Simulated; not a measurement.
# La2Se4, PBE: a self-consistent calculation at fixed positions

Program: an electronic-structure code (development build), plane waves with its own PAW datasets. The cell is a known structure type with other elements put in, then strained and with its atoms displaced. It was generated, and needn't be a real material.

## Input

Lengths are in Å, energies in eV and positions fractional. Keys for the starting density, mixing and convergence are left out.

```yaml
crystal:
  lattice:
    - [4.311855, 0.009399, 0.001596]
    - [0.009399, 4.297396, 0.016749]
    - [0.003224, 0.033821, 8.719145]
  atoms:
    - { symbol: La, position: [0.022801, 0.981714, 0.012337] }
    - { symbol: La, position: [0.490415, 0.537863, 0.494533] }
    - { symbol: Se, position: [0.010363, 0.006938, 0.391989] }
    - { symbol: Se, position: [0.524219, 0.511083, 0.135525] }
    - { symbol: Se, position: [0.51016, 0.962398, 0.760807] }
    - { symbol: Se, position: [0.022769, 0.482597, 0.744335] }
kpoints:
  mp_grid: { grid: [4, 4, 2], shift: [0.5, 0.0, 0.5] }
magnetization:
  spin_polarized: false
scf:
  occupations: { method: fermi_dirac }
  lower_state_search: "off"
hamiltonian:
  pseudopotentials: { kind: paw }
  xc: pbe
basis:
  ecutwfc: 420
```

## Result

- Free energy: -34386.5480 eV per cell, -5731.0913 eV per atom (its zero depends on the PAW datasets)
- Energy extrapolated to zero smearing: -34386.5407 eV per cell
- Valence electrons: 86
- k-points at the start of the run: 16
- Spin: not polarised

Electrons near each atom are the smooth valence density's integral over a sphere (radii in Å: La 1.40, Se 1.40). The spheres may overlap, only waves up to 11 Å⁻¹ are summed, and the values aren't ionic charges.

| Atom | Electrons |
|---|---|
| La 1 | 8.13 |
| La 2 | 8.16 |
| Se 3 | 15.04 |
| Se 4 | 15.02 |
| Se 5 | 14.94 |
| Se 6 | 14.92 |

Long-wave Fourier components of the smooth valence density, as its integral over the cell times exp(-iG·r), in electrons:

| h k l | d, Å | Re | Im |
|---|---|---|---|
| 0 0 1 | 8.719 | -1.37 | 8.19 |
| 0 0 2 | 4.359 | -12.2 | 0.11 |
| 1 0 0 | 4.312 | -0.06 | -1.19 |
| 0 1 0 | 4.297 | -0.14 | 4.22 |
| 0 1 1 | 3.866 | -6.85 | 1.57 |
| 1 0 1 | 3.866 | -6.22 | 2.72 |
| 1 0 -1 | 3.864 | -9.89 | 0.41 |
| 0 1 -1 | 3.843 | -4.61 | -0.46 |
| 0 1 2 | 3.072 | 4.99 | 23.1 |
| 1 0 2 | 3.067 | 5.81 | 18.2 |
| 1 0 -2 | 3.064 | 1.62 | -18.9 |
| 1 1 0 | 3.050 | 8.07 | -6.00 |
| 0 1 -2 | 3.049 | 3.30 | -23.1 |
| 1 -1 0 | 3.037 | 8.71 | 5.01 |

This state isn't known to be the ground state.
